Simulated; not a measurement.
# Ni4Sb4, PBE: a self-consistent calculation at fixed positions

Program: an electronic-structure code (development build), plane waves with its own PAW datasets. The cell is a known structure type with other elements put in, then strained and with its atoms displaced. It was generated, and needn't be a real material.

## Input

Lengths are in Å, energies in eV and positions fractional. Keys for the starting density, mixing and convergence are left out.

```yaml
crystal:
  lattice:
    - [6.283449, -0.015781, -0.012677]
    - [-0.014614, 5.856374, -0.013765]
    - [-0.007478, -0.008769, 3.733052]
  atoms:
    - { symbol: Ni, position: [0.189518, 0.958048, 0.2511] }
    - { symbol: Ni, position: [0.782015, 0.945089, 0.723311] }
    - { symbol: Ni, position: [0.689436, 0.504518, 0.732266] }
    - { symbol: Ni, position: [0.32012, 0.483726, 0.296579] }
    - { symbol: Sb, position: [0.57912, 0.169451, 0.290859] }
    - { symbol: Sb, position: [0.424405, 0.809041, 0.771671] }
    - { symbol: Sb, position: [0.067686, 0.31074, 0.735067] }
    - { symbol: Sb, position: [0.913105, 0.685821, 0.289158] }
kpoints:
  mp_grid: { grid: [3, 3, 5], shift: [0.5, 0.5, 0.0] }
magnetization:
  spin_polarized: false
scf:
  occupations: { method: fermi_dirac }
  lower_state_search: "off"
hamiltonian:
  pseudopotentials: { kind: paw }
  xc: pbe
basis:
  ecutwfc: 420
```

## Result

- Free energy: -49296.5457 eV per cell, -6162.0682 eV per atom (its zero depends on the PAW datasets)
- Energy extrapolated to zero smearing: -49296.4632 eV per cell
- Valence electrons: 132
- k-points at the start of the run: 23
- Spin: not polarised

Electrons near each atom are the smooth valence density's integral over a sphere (radii in Å: Ni 1.38, Sb 1.40). The spheres may overlap, only waves up to 11 Å⁻¹ are summed, and the values aren't ionic charges.

| Atom | Electrons |
|---|---|
| Ni 1 | 17.81 |
| Ni 2 | 18.01 |
| Ni 3 | 17.86 |
| Ni 4 | 17.70 |
| Sb 5 | 13.28 |
| Sb 6 | 13.40 |
| Sb 7 | 13.14 |
| Sb 8 | 13.40 |

Long-wave Fourier components of the smooth valence density, as its integral over the cell times exp(-iG·r), in electrons:

| h k l | d, Å | Re | Im |
|---|---|---|---|
| 1 0 0 | 6.283 | -3.85 | 2.89 |
| 0 1 0 | 5.856 | -0.41 | 9.35 |
| 1 -1 0 | 4.295 | 8.36 | -1.61 |
| 1 1 0 | 4.273 | 1.49 | 1.87 |
| 0 0 1 | 3.733 | -13.3 | 0.85 |
| 1 0 -1 | 3.215 | 34.8 | -1.09 |
| 1 0 1 | 3.204 | -34.7 | -4.03 |
| 0 1 -1 | 3.155 | 6.17 | 3.51 |
| 2 0 0 | 3.142 | -21.3 | -2.00 |
| 0 1 1 | 3.141 | 1.43 | -0.54 |
| 0 2 0 | 2.928 | 25.4 | 15.7 |
| 1 1 -1 | 2.820 | -26.9 | -0.28 |
| 1 -1 1 | 2.818 | -30.8 | 3.16 |
| 1 -1 -1 | 2.817 | 24.5 | -4.37 |

This state isn't known to be the ground state.
